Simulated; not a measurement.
# Re, B3LYP: a self-consistent calculation at fixed positions

Program: an electronic-structure code (development build), plane waves with its own PAW datasets. The system is an isolated atom, molecule or cluster in a periodic box.

## Input

Lengths are in Å, energies in eV and positions fractional. Keys for the starting density, mixing and convergence are left out.

```yaml
crystal:
  lattice:
    - [7.999313, 0.0, 0.0]
    - [0.0, 7.410068, 0.0]
    - [0.0, 0.0, 7.420785]
  atoms:
    - { symbol: Re, position: [0.5, 0.5, 0.5], spin: 5.0 }
kpoints:
  mp_grid: { grid: [1, 1, 1], shift: [0, 0, 0] }
magnetization:
  spin_polarized: true
scf:
  occupations: { method: fermi_dirac }
hamiltonian:
  pseudopotentials: { kind: paw }
  xc: b3lyp
basis:
  ecutwfc: 420
```

## Result

- Free energy: -10874.5344 eV per cell, -10874.5344 eV per atom (its zero depends on the PAW datasets)
- Energy extrapolated to zero smearing: -10874.5344 eV per cell
- Valence electrons: 15
- k-points at the start of the run: 1
- Spin: collinear
- Total spin moment of the cell: about 5.0 μB

Electrons near each atom are the smooth valence density's integral over a sphere (radii in Å: Re 1.40). The spheres may overlap, only waves up to 11 Å⁻¹ are summed, and the values aren't ionic charges. The spin moments are the program's own, from other spheres that don't overlap.

| Atom | Electrons | Spin moment, μB |
|---|---|---|
| Re 1 | 12.91 | 5.01 |

Long-wave Fourier components of the smooth valence density, as its integral over the cell times exp(-iG·r), in electrons:

| h k l | d, Å | Re | Im |
|---|---|---|---|
| 1 0 0 | 7.999 | -13.5 | 0.00 |
| 0 0 1 | 7.421 | -13.3 | 0.00 |
| 0 1 0 | 7.410 | -13.3 | 0.00 |
| 1 0 1 | 5.440 | 12.1 | 0.00 |
| 1 0 -1 | 5.440 | 12.1 | 0.00 |
| 1 1 0 | 5.436 | 12.1 | 0.00 |
| 1 -1 0 | 5.436 | 12.1 | 0.00 |
| 0 1 1 | 5.244 | 11.9 | 0.00 |
| 0 1 -1 | 5.244 | 11.9 | 0.00 |
| 1 1 1 | 4.385 | -10.9 | 0.00 |
| 1 1 -1 | 4.385 | -10.9 | 0.00 |
| 1 -1 1 | 4.385 | -10.9 | 0.00 |
| 1 -1 -1 | 4.385 | -10.9 | 0.00 |
| 2 0 0 | 4.000 | 10.4 | 0.00 |

This state isn't known to be the ground state.
